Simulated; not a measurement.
# Cr2P2, r2SCAN +U: a self-consistent calculation at fixed positions

Program: an electronic-structure code (development build), plane waves with its own PAW datasets. The cell is a known structure type with other elements put in, at an estimated volume. It was generated, and needn't be a real material.

## Input

Lengths are in Å, energies in eV and positions fractional. Keys for the starting density, mixing and convergence are left out.

```yaml
crystal:
  lattice:
    - [4.98282885, 2.49141443, 2.49141443]
    - [2.49141443, 4.98282885, 2.49141443]
    - [2.49141443, 2.49141443, 4.98282885]
  atoms:
    - { symbol: Cr, position: [0.0, 0.0, 0.0], spin: 3.0 }
    - { symbol: Cr, position: [0.5, 0.5, 0.5], spin: -3.0 }
    - { symbol: P, position: [0.25, 0.25, 0.25] }
    - { symbol: P, position: [0.75, 0.75, 0.75] }
kpoints:
  mp_grid: { grid: [6, 6, 6], shift: [0.0, 0.0, 0.0] }
magnetization:
  spin_polarized: true
scf:
  occupations: { method: fermi_dirac }
hamiltonian:
  pseudopotentials: { kind: paw }
  xc: r2scan
  hubbard:
    projectors: all-electron-ortho-atomic
    sites: [{ species: Cr, l: d, u_eff: 6.14 }]
basis:
  ecutwfc: 500
```

## Result

- Free energy: -8279.0996 eV per cell, -2069.7749 eV per atom (its zero depends on the PAW datasets)
- Energy extrapolated to zero smearing: -8279.0786 eV per cell
- Valence electrons: 38
- k-points at the start of the run: 32
- Spin: collinear
- Total spin moment of the cell: about 0.0 μB

Electrons near each atom are the smooth valence density's integral over a sphere (radii in Å: Cr 1.40, P 1.39). The spheres may overlap, only waves up to 11 Å⁻¹ are summed, and the values aren't ionic charges. The spin moments are the program's own, from other spheres that don't overlap.

| Atom | Electrons | Spin moment, μB |
|---|---|---|
| Cr 1 | 13.32 | 3.61 |
| Cr 2 | 13.32 | -3.61 |
| P 3 | 4.77 | 0.00 |
| P 4 | 4.77 | 0.00 |

Long-wave Fourier components of the smooth valence density, as the integral over the cell of the density times exp(-iG·r), in electrons:

| h k l | d, Å | Re | Im |
|---|---|---|---|
| 2 2 2 | 2.877 | 15.0 | 0.00 |
| 1 0 1 | 2.877 | 14.9 | 0.00 |
| 1 1 0 | 2.877 | 14.9 | 0.00 |
| 0 1 1 | 2.877 | 14.9 | 0.00 |
| 2 1 1 | 2.491 | 18.5 | 0.00 |
| 1 1 2 | 2.491 | 18.5 | 0.00 |
| 1 2 1 | 2.491 | 18.5 | 0.00 |
| 3 2 3 | 1.762 | 11.6 | 0.00 |
| 3 3 2 | 1.762 | 11.6 | 0.00 |
| 2 3 3 | 1.762 | 11.6 | 0.00 |
| 0 1 -1 | 1.762 | 11.5 | 0.00 |
| 1 0 -1 | 1.762 | 11.5 | 0.00 |
| 1 -1 0 | 1.762 | 11.5 | 0.00 |
| 4 3 3 | 1.502 | 9.56 | 0.00 |

This state isn't known to be the ground state.
